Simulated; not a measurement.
# Au4Sr4Sb4, PBE: a self-consistent calculation at fixed positions

Program: an electronic-structure code (development build), plane waves with its own PAW datasets. The cell is strained, with displaced atoms. It was generated, and needn't be a real material.

## Input

Lengths are in Å, energies in eV and positions fractional. Keys for the starting density, mixing and convergence are left out.

```yaml
crystal:
  lattice:
    - [7.456044, 4.247784, 0.305203]
    - [-2.377982, 4.06182, 0.103455]
    - [0.187757, 0.330751, 8.430598]
  atoms:
    - { symbol: Au, position: [0.003631, 0.984701, 0.998316] }
    - { symbol: Au, position: [0.492774, 0.486546, 0.984185] }
    - { symbol: Au, position: [0.001283, 0.992079, 0.500911] }
    - { symbol: Au, position: [0.500872, 0.492517, 0.496089] }
    - { symbol: Sr, position: [0.161338, 0.499241, 0.245434] }
    - { symbol: Sr, position: [0.676756, 0.007318, 0.249736] }
    - { symbol: Sr, position: [0.329113, 0.995438, 0.742975] }
    - { symbol: Sr, position: [0.842067, 0.481085, 0.747519] }
    - { symbol: Sb, position: [0.164584, 0.501415, 0.736747] }
    - { symbol: Sb, position: [0.65604, 0.994353, 0.750538] }
    - { symbol: Sb, position: [0.334748, 0.01207, 0.256618] }
    - { symbol: Sb, position: [0.842585, 0.501768, 0.251413] }
kpoints:
  mp_grid: { grid: [2, 4, 2], shift: [0.5, 0.5, 0.5] }
magnetization:
  spin_polarized: false
scf:
  occupations: { method: fermi_dirac }
  lower_state_search: "off"
hamiltonian:
  pseudopotentials: { kind: paw }
  xc: pbe
basis:
  ecutwfc: 420
```

## Result

- Free energy: -92711.0718 eV per cell, -7725.9227 eV per atom (its zero depends on the PAW datasets)
- Energy extrapolated to zero smearing: -92711.0040 eV per cell
- Valence electrons: 176
- k-points at the start of the run: 8
- Spin: not polarised

Electrons near each atom are the smooth valence density's integral over a sphere (radii in Å: Au 1.40, Sr 1.40, Sb 1.40). The spheres may overlap, only waves up to 11 Å⁻¹ are summed, and the values aren't ionic charges.

| Atom | Electrons |
|---|---|
| Au 1 | 17.68 |
| Au 2 | 17.66 |
| Au 3 | 17.67 |
| Au 4 | 17.65 |
| Sr 5 | 8.28 |
| Sr 6 | 8.24 |
| Sr 7 | 8.28 |
| Sr 8 | 8.24 |
| Sb 9 | 13.24 |
| Sb 10 | 13.18 |
| Sb 11 | 13.18 |
| Sb 12 | 13.25 |

Long-wave Fourier components of the smooth valence density, as the integral over the cell of the density times exp(-iG·r), in electrons:

| h k l | d, Å | Re | Im |
|---|---|---|---|
| 1 0 0 | 8.562 | 1.33 | -1.98 |
| 0 0 1 | 8.407 | -2.15 | 1.57 |
| 1 0 1 | 6.237 | 0.74 | -2.02 |
| 1 0 -1 | 5.786 | -0.84 | 2.46 |
| 0 1 0 | 4.703 | -0.03 | -1.00 |
| 2 0 0 | 4.281 | 27.0 | 0.56 |
| 0 0 2 | 4.204 | -11.8 | 1.96 |
| 0 1 1 | 4.186 | -0.57 | -0.53 |
| 1 -1 0 | 4.147 | 22.4 | -3.71 |
| 1 1 0 | 4.097 | 22.2 | 4.25 |
| 0 1 -1 | 4.027 | 1.16 | 0.85 |
| 2 0 1 | 3.936 | 18.3 | 2.99 |
| 1 0 2 | 3.890 | -2.00 | -5.27 |
| 1 1 1 | 3.797 | -13.8 | 3.76 |

This state isn't known to be the ground state.
